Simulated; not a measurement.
# Sm2Ni4, r2SCAN: a self-consistent calculation at fixed positions

Program: an electronic-structure code (development build), plane waves with its own PAW datasets. The cell is a known structure type with other elements put in, at an estimated volume. It was generated, and needn't be a real material.

## Input

Lengths are in Å, energies in eV and positions fractional. Keys for the starting density, mixing and convergence are left out.

```yaml
crystal:
  lattice:
    - [0.0, 3.858659, 3.858659]
    - [3.858659, 0.0, 3.858659]
    - [3.858659, 3.858659, 0.0]
  atoms:
    - { symbol: Sm, position: [0.0, 0.0, 0.0] }
    - { symbol: Sm, position: [0.25, 0.25, 0.25] }
    - { symbol: Ni, position: [0.625, 0.625, 0.625] }
    - { symbol: Ni, position: [0.125, 0.625, 0.625] }
    - { symbol: Ni, position: [0.625, 0.625, 0.125] }
    - { symbol: Ni, position: [0.625, 0.125, 0.625] }
kpoints:
  mp_grid: { grid: [4, 4, 4], shift: [0.0, 0.0, 0.0] }
magnetization:
  spin_polarized: false
scf:
  occupations: { method: gaussian, width: 0.0416 }
  lower_state_search: standard
hamiltonian:
  pseudopotentials: { kind: paw }
  xc: r2scan
basis:
  ecutwfc: 500
```

## Result

- Free energy: -39887.5042 eV per cell, -6647.9174 eV per atom (its zero depends on the PAW datasets)
- Energy extrapolated to zero smearing: -39887.4923 eV per cell
- Valence electrons: 104
- k-points at the start of the run: 36 (the crystal's symmetry wasn't imposed)
- Spin: not polarised

Electrons near each atom are the smooth valence density's integral over a sphere (radii in Å: Sm 1.40, Ni 1.38). The spheres may overlap, only waves up to 11 Å⁻¹ are summed, and the values aren't ionic charges.

| Atom | Electrons |
|---|---|
| Sm 1 | 13.68 |
| Sm 2 | 13.68 |
| Ni 3 | 17.42 |
| Ni 4 | 17.42 |
| Ni 5 | 17.42 |
| Ni 6 | 17.42 |

Long-wave Fourier components of the smooth valence density, as its integral over the cell times exp(-iG·r), in electrons:

| h k l | d, Å | Re | Im |
|---|---|---|---|
| 0 1 0 | 4.456 | -10.7 | 10.7 |
| 1 0 0 | 4.456 | -10.7 | 10.7 |
| 1 1 1 | 4.456 | -10.7 | -10.7 |
| 0 0 1 | 4.456 | -10.7 | 10.7 |
| 1 -1 0 | 2.728 | 15.7 | 0.00 |
| 1 2 1 | 2.728 | 15.7 | 0.00 |
| 2 1 1 | 2.728 | 15.7 | 0.00 |
| 0 1 -1 | 2.728 | 15.7 | 0.00 |
| 1 0 -1 | 2.728 | 15.7 | 0.00 |
| 1 1 2 | 2.728 | 15.7 | 0.00 |
| 0 2 1 | 2.327 | 23.1 | 23.1 |
| 1 2 0 | 2.327 | 23.1 | 23.1 |
| 1 -1 1 | 2.327 | 23.1 | -23.1 |
| 1 -1 -1 | 2.327 | 23.1 | 23.1 |

This state isn't known to be the ground state.
